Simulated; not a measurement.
# Gd2Ti2Ge2, PBE: a self-consistent calculation at fixed positions

Program: an electronic-structure code (development build), plane waves with its own PAW datasets. The cell is a crystal's, with a point defect. It was generated, and needn't be a real material.

## Input

Lengths are in Å, energies in eV and positions fractional. Keys for the starting density, mixing and convergence are left out.

```yaml
crystal:
  lattice:
    - [-0.008249, 4.090884, -0.008777]
    - [4.196181, -0.008249, 0.085089]
    - [1.932464, 2.057977, -7.666681]
  atoms:
    - { symbol: Gd, position: [0.360703, 0.334583, 0.334988] }
    - { symbol: Ti, position: [0.669505, 0.63759, 0.664318] }
    - { symbol: Ge, position: [0.146277, 0.125915, 0.711064] }
    - { symbol: Ge, position: [0.886857, 0.880785, 0.295565] }
    - { symbol: Gd, position: [0.48043, 0.993802, 0.013626] }
    - { symbol: Ti, position: [0.98514, 0.492898, 0.021008] }
kpoints:
  mp_grid: { grid: [5, 5, 3], shift: [0.0, 0.5, 0.5] }
magnetization:
  spin_polarized: false
scf:
  occupations: { method: fermi_dirac }
  lower_state_search: "off"
hamiltonian:
  pseudopotentials: { kind: paw }
  xc: pbe
basis:
  ecutwfc: 420
```

## Result

- Free energy: -32241.6518 eV per cell, -5373.6086 eV per atom (its zero depends on the PAW datasets)
- Energy extrapolated to zero smearing: -32240.8720 eV per cell
- Valence electrons: 88
- k-points at the start of the run: 38
- Spin: not polarised

Electrons near each atom are the smooth valence density's integral over a sphere (radii in Å: Gd 1.40, Ti 1.40, Ge 1.40). The spheres may overlap, only waves up to 11 Å⁻¹ are summed, and the values aren't ionic charges.

| Atom | Electrons |
|---|---|
| Gd 1 | 15.95 |
| Ti 2 | 10.46 |
| Ge 3 | 12.91 |
| Ge 4 | 13.12 |
| Gd 5 | 16.09 |
| Ti 6 | 10.80 |

Long-wave Fourier components of the smooth valence density, as its integral over the cell times exp(-iG·r), in electrons:

| h k l | d, Å | Re | Im |
|---|---|---|---|
| 0 0 1 | 7.700 | 6.36 | -7.36 |
| 0 1 0 | 4.089 | 7.97 | -4.73 |
| 0 1 1 | 4.005 | 5.83 | 2.67 |
| 1 0 1 | 3.958 | -1.28 | 2.27 |
| 1 0 0 | 3.950 | -1.32 | -4.58 |
| 0 0 2 | 3.850 | -8.32 | -0.09 |
| 0 1 -1 | 3.315 | 4.94 | 1.40 |
| 1 0 2 | 3.206 | -4.25 | -0.03 |
| 1 0 -1 | 3.193 | -2.60 | -1.10 |
| 0 1 2 | 3.184 | 2.43 | 2.70 |
| 1 -1 0 | 2.934 | 18.8 | -5.89 |
| 1 1 1 | 2.923 | 18.0 | -4.21 |
| 1 -1 1 | 2.771 | -29.0 | -0.14 |
| 1 1 0 | 2.756 | -22.1 | 0.40 |

This state isn't known to be the ground state.
